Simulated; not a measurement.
# Er8As8, PBE: a self-consistent calculation at fixed positions

Program: an electronic-structure code (development build), plane waves with its own PAW datasets. The cell is strained, with displaced atoms. It was generated, and needn't be a real material.

## Input

Lengths are in Å, energies in eV and positions fractional. Keys for the starting density, mixing and convergence are left out.

```yaml
crystal:
  lattice:
    - [-0.049579, 5.628076, 5.390586]
    - [8.358485, -0.0989, 2.719825]
    - [5.583811, 0.033947, -5.474112]
  atoms:
    - { symbol: Er, position: [0.985913, 0.013865, 0.990847] }
    - { symbol: Er, position: [0.526734, 0.98265, 0.00685] }
    - { symbol: Er, position: [0.997548, 0.982095, 0.510834] }
    - { symbol: Er, position: [0.9972, 0.509476, 0.249972] }
    - { symbol: Er, position: [0.508981, 0.986767, 0.502603] }
    - { symbol: Er, position: [0.503889, 0.497495, 0.237574] }
    - { symbol: Er, position: [0.004726, 0.495693, 0.753109] }
    - { symbol: Er, position: [0.496368, 0.501981, 0.742965] }
    - { symbol: As, position: [0.497644, 0.218754, 0.156017] }
    - { symbol: As, position: [0.006111, 0.255435, 0.131103] }
    - { symbol: As, position: [0.523132, 0.234248, 0.642762] }
    - { symbol: As, position: [0.530363, 0.713991, 0.414727] }
    - { symbol: As, position: [0.98481, 0.262157, 0.601966] }
    - { symbol: As, position: [0.999036, 0.748405, 0.36961] }
    - { symbol: As, position: [0.481366, 0.763382, 0.850144] }
    - { symbol: As, position: [0.971589, 0.773744, 0.859252] }
kpoints:
  mp_grid: { grid: [3, 3, 4], shift: [0.0, 0.0, 0.0] }
magnetization:
  spin_polarized: false
scf:
  occupations: { method: fermi_dirac }
  lower_state_search: "off"
hamiltonian:
  pseudopotentials: { kind: paw }
  xc: pbe
basis:
  ecutwfc: 420
```

## Result

- Free energy: -135555.0207 eV per cell, -8472.1888 eV per atom (its zero depends on the PAW datasets)
- Energy extrapolated to zero smearing: -135552.9731 eV per cell
- Valence electrons: 296
- k-points at the start of the run: 19
- Spin: not polarised

Electrons near each atom are the smooth valence density's integral over a sphere (radii in Å: Er 1.40, As 1.40). The spheres may overlap, only waves up to 11 Å⁻¹ are summed, and the values aren't ionic charges.

| Atom | Electrons |
|---|---|
| Er 1 | 20.13 |
| Er 2 | 20.12 |
| Er 3 | 20.13 |
| Er 4 | 20.14 |
| Er 5 | 20.28 |
| Er 6 | 20.08 |
| Er 7 | 20.13 |
| Er 8 | 20.12 |
| As 9 | 14.35 |
| As 10 | 14.25 |
| As 11 | 14.33 |
| As 12 | 14.32 |
| As 13 | 14.28 |
| As 14 | 14.42 |
| As 15 | 14.37 |
| As 16 | 14.37 |

Long-wave Fourier components of the smooth valence density, as its integral over the cell times exp(-iG·r), in electrons:

| h k l | d, Å | Re | Im |
|---|---|---|---|
| 0 1 1 | 6.721 | -1.11 | -0.40 |
| 1 0 -1 | 6.594 | 2.11 | 1.12 |
| 0 1 0 | 6.523 | 2.18 | 4.70 |
| 1 1 0 | 6.346 | -2.77 | 3.80 |
| 1 0 0 | 5.701 | 0.42 | 12.0 |
| 1 -1 -1 | 5.180 | 6.63 | 5.77 |
| 0 0 1 | 5.176 | -5.70 | 3.94 |
| 0 2 1 | 4.305 | -5.10 | -0.40 |
| 1 1 -1 | 4.236 | -4.48 | -3.47 |
| 1 -1 -2 | 3.909 | 0.51 | 13.6 |
| 1 2 0 | 3.896 | -1.73 | 9.32 |
| 1 1 1 | 3.820 | -0.20 | 8.18 |
| 2 0 -1 | 3.774 | 1.30 | 3.77 |
| 1 2 1 | 3.755 | 0.25 | 3.78 |

This state isn't known to be the ground state.
